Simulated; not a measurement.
# Lu2N6C3, PBE: a self-consistent calculation at fixed positions

Program: an electronic-structure code (development build), plane waves with its own PAW datasets. The cell is strained, with displaced atoms. It was generated, and needn't be a real material.

## Input

Lengths are in Å, energies in eV and positions fractional. Keys for the starting density, mixing and convergence are left out.

```yaml
crystal:
  lattice:
    - [3.215048, 1.828438, 5.035829]
    - [-3.17922, 1.714182, 5.055147]
    - [-0.081035, -3.640366, 5.081663]
  atoms:
    - { symbol: Lu, position: [0.171015, 0.18085, 0.159278] }
    - { symbol: Lu, position: [0.830441, 0.824312, 0.8263] }
    - { symbol: "N", position: [0.824622, 0.406178, 0.010472] }
    - { symbol: "N", position: [0.010612, 0.823237, 0.40964] }
    - { symbol: "N", position: [0.403284, 0.007209, 0.822218] }
    - { symbol: "N", position: [0.998162, 0.596083, 0.180849] }
    - { symbol: "N", position: [0.593064, 0.176711, 0.997032] }
    - { symbol: "N", position: [0.182147, 0.991483, 0.585839] }
    - { symbol: C, position: [0.30175, 0.989188, 0.710371] }
    - { symbol: C, position: [0.712408, 0.305699, 0.985816] }
    - { symbol: C, position: [0.999504, 0.70457, 0.296876] }
kpoints:
  mp_grid: { grid: [4, 4, 4], shift: [0.0, 0.5, 0.0] }
magnetization:
  spin_polarized: false
scf:
  occupations: { method: fermi_dirac }
  lower_state_search: "off"
hamiltonian:
  pseudopotentials: { kind: paw }
  xc: pbe
basis:
  ecutwfc: 420
```

## Result

- Free energy: -32529.0253 eV per cell, -2957.1841 eV per atom (its zero depends on the PAW datasets)
- Energy extrapolated to zero smearing: -32529.0253 eV per cell
- Valence electrons: 92
- k-points at the start of the run: 32
- Spin: not polarised

Electrons near each atom are the smooth valence density's integral over a sphere (radii in Å: Lu 1.40, N 1.02, C 1.06). The spheres may overlap, only waves up to 11 Å⁻¹ are summed, and the values aren't ionic charges.

| Atom | Electrons |
|---|---|
| Lu 1 | 22.94 |
| Lu 2 | 22.92 |
| N 3 | 5.39 |
| N 4 | 5.25 |
| N 5 | 5.38 |
| N 6 | 5.38 |
| N 7 | 5.22 |
| N 8 | 5.21 |
| C 9 | 5.02 |
| C 10 | 4.99 |
| C 11 | 5.03 |

Long-wave Fourier components of the smooth valence density, as its integral over the cell times exp(-iG·r), in electrons:

| h k l | d, Å | Re | Im |
|---|---|---|---|
| 1 0 0 | 5.227 | 27.4 | -0.46 |
| 0 0 1 | 5.116 | 27.8 | 0.91 |
| 0 1 0 | 5.099 | 25.2 | 0.07 |
| 1 1 1 | 5.057 | -30.6 | -1.17 |
| 0 1 1 | 4.526 | -24.1 | -0.99 |
| 1 0 1 | 4.412 | -22.2 | -0.98 |
| 1 1 0 | 4.377 | -24.2 | 0.16 |
| 1 -1 0 | 3.196 | 22.7 | -19.9 |
| 1 0 -1 | 3.190 | 23.5 | 18.6 |
| 1 1 2 | 3.124 | -10.6 | -1.15 |
| 2 1 1 | 3.122 | -10.4 | -0.49 |
| 1 2 1 | 3.105 | -9.18 | 0.14 |
| 0 1 -1 | 3.093 | 22.8 | -21.8 |
| 1 -1 -1 | 2.755 | 3.71 | -0.18 |

This state isn't known to be the ground state.
